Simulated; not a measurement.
# B2I6, a composed functional: a self-consistent calculation at fixed positions

Program: an electronic-structure code (development build), plane waves with its own PAW datasets. The cell is a slab in vacuum. It was generated, and needn't be a real material.

## Input

Lengths are in Å, energies in eV and positions fractional. Keys for the starting density, mixing and convergence are left out.

```yaml
crystal:
  lattice:
    - [7.038203, 0.0, 0.0]
    - [-0.14885, -7.22488, 0.0]
    - [0.0, 0.0, 21.55620957]
  atoms:
    - { symbol: B, position: [0.26632, 0.2561, 0.40441539] }
    - { symbol: B, position: [0.284308, 0.794858, 0.60084341] }
    - { symbol: I, position: [0.640634, 0.317035, 0.60568207] }
    - { symbol: I, position: [0.433784, 0.795196, 0.50277231] }
    - { symbol: I, position: [0.509619, 0.288319, 0.39721285] }
    - { symbol: I, position: [0.854741, 0.764853, 0.39431793] }
    - { symbol: I, position: [0.091774, 0.286841, 0.47489457] }
    - { symbol: I, position: [0.940541, 0.793859, 0.58132634] }
kpoints:
  mp_grid: { grid: [3, 3, 1], shift: [0.5, 0.5, 0.0] }
magnetization:
  spin_polarized: false
scf:
  occupations: { method: fermi_dirac }
  lower_state_search: "off"
hamiltonian:
  pseudopotentials: { kind: paw }
  xc: { exchange: r2scan, correlation: pbe }
efield:
  axis: 3
  dipole_correction: true
basis:
  ecutwfc: 500
```

## Result

- Free energy: -45470.6019 eV per cell, -5683.8252 eV per atom (its zero depends on the PAW datasets)
- Energy extrapolated to zero smearing: -45470.4544 eV per cell
- Valence electrons: 108
- k-points at the start of the run: 5
- Spin: not polarised

Electrons near each atom are the smooth valence density's integral over a sphere (radii in Å: B 1.15, I 1.40). The spheres may overlap, only waves up to 11 Å⁻¹ are summed, and the values aren't ionic charges.

| Atom | Electrons |
|---|---|
| B 1 | 3.34 |
| B 2 | 2.04 |
| I 3 | 14.98 |
| I 4 | 15.01 |
| I 5 | 15.43 |
| I 6 | 15.02 |
| I 7 | 15.17 |
| I 8 | 14.95 |

Long-wave Fourier components of the smooth valence density, as its integral over the cell times exp(-iG·r), in electrons:

| h k l | d, Å | Re | Im |
|---|---|---|---|
| 0 0 1 | 21.556 | -92.7 | -4.08 |
| 0 0 2 | 10.778 | 54.0 | 6.05 |
| 0 1 0 | 7.225 | -2.92 | 1.21 |
| 0 0 3 | 7.185 | -9.99 | -5.20 |
| 1 0 0 | 7.037 | -3.18 | 11.3 |
| 0 1 1 | 6.850 | -1.29 | -1.61 |
| 0 1 -1 | 6.850 | 4.78 | -2.57 |
| 1 0 1 | 6.689 | -1.20 | -4.54 |
| 1 0 -1 | 6.689 | 5.00 | -7.91 |
| 0 1 2 | 6.001 | 8.23 | 2.76 |
| 0 1 -2 | 6.001 | -6.02 | 5.49 |
| 1 0 2 | 5.892 | 6.69 | -9.48 |
| 1 0 -2 | 5.892 | -4.72 | -3.38 |
| 0 0 4 | 5.389 | -21.4 | 2.54 |

This state isn't known to be the ground state.
